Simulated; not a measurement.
# As4Be2, PBE: a self-consistent calculation at fixed positions

Program: an electronic-structure code (development build), plane waves with its own PAW datasets. The cell is a known structure type with other elements put in, at an estimated volume. It was generated, and needn't be a real material.

## Input

Lengths are in Å, energies in eV and positions fractional. Keys for the starting density, mixing and convergence are left out.

```yaml
crystal:
  lattice:
    - [3.651605, 0.0, 0.0]
    - [0.0, 3.651605, 0.0]
    - [0.0, 0.0, 7.47898]
  atoms:
    - { symbol: As, position: [0.0, 0.5, 0.33] }
    - { symbol: As, position: [0.5, 0.0, 0.67] }
    - { symbol: As, position: [0.0, 0.0, 0.0] }
    - { symbol: As, position: [0.5, 0.5, 0.0] }
    - { symbol: Be, position: [0.0, 0.5, 0.735] }
    - { symbol: Be, position: [0.5, 0.0, 0.265] }
kpoints:
  mp_grid: { grid: [5, 5, 3], shift: [0.0, 0.0, 0.0] }
magnetization:
  spin_polarized: false
scf:
  occupations: { method: fermi_dirac, width: 0.0479 }
  lower_state_search: "off"
hamiltonian:
  pseudopotentials: { kind: paw }
  xc: pbe
basis:
  ecutwfc: 420
```

## Result

- Free energy: -19606.3961 eV per cell, -3267.7327 eV per atom (its zero depends on the PAW datasets)
- Energy extrapolated to zero smearing: -19606.3793 eV per cell
- Valence electrons: 64
- k-points at the start of the run: 12
- Spin: not polarised

Electrons near each atom are the smooth valence density's integral over a sphere (radii in Å: As 1.40, Be 1.31). The spheres may overlap, only waves up to 11 Å⁻¹ are summed, and the values aren't ionic charges.

| Atom | Electrons |
|---|---|
| As 1 | 13.84 |
| As 2 | 13.84 |
| As 3 | 14.18 |
| As 4 | 14.18 |
| Be 5 | 1.57 |
| Be 6 | 1.57 |

Long-wave Fourier components of the smooth valence density, as its integral over the cell times exp(-iG·r), in electrons:

| h k l | d, Å | Re | Im |
|---|---|---|---|
| 0 0 1 | 7.479 | 14.0 | 0.00 |
| 0 0 2 | 3.740 | 8.90 | 0.00 |
| 0 1 1 | 3.281 | 0.00 | 17.3 |
| 0 1 -1 | 3.281 | 0.00 | -17.3 |
| 1 0 1 | 3.281 | 0.00 | -17.3 |
| 1 0 -1 | 3.281 | 0.00 | 17.3 |
| 0 1 2 | 2.613 | 0.00 | -15.2 |
| 0 1 -2 | 2.613 | 0.00 | 15.2 |
| 1 0 2 | 2.613 | 0.00 | 15.2 |
| 1 0 -2 | 2.613 | 0.00 | -15.2 |
| 1 1 0 | 2.582 | -0.38 | 0.00 |
| 1 -1 0 | 2.582 | -0.38 | 0.00 |
| 0 0 3 | 2.493 | 35.1 | 0.00 |
| 1 1 1 | 2.441 | 25.4 | 0.00 |

This state isn't known to be the ground state.
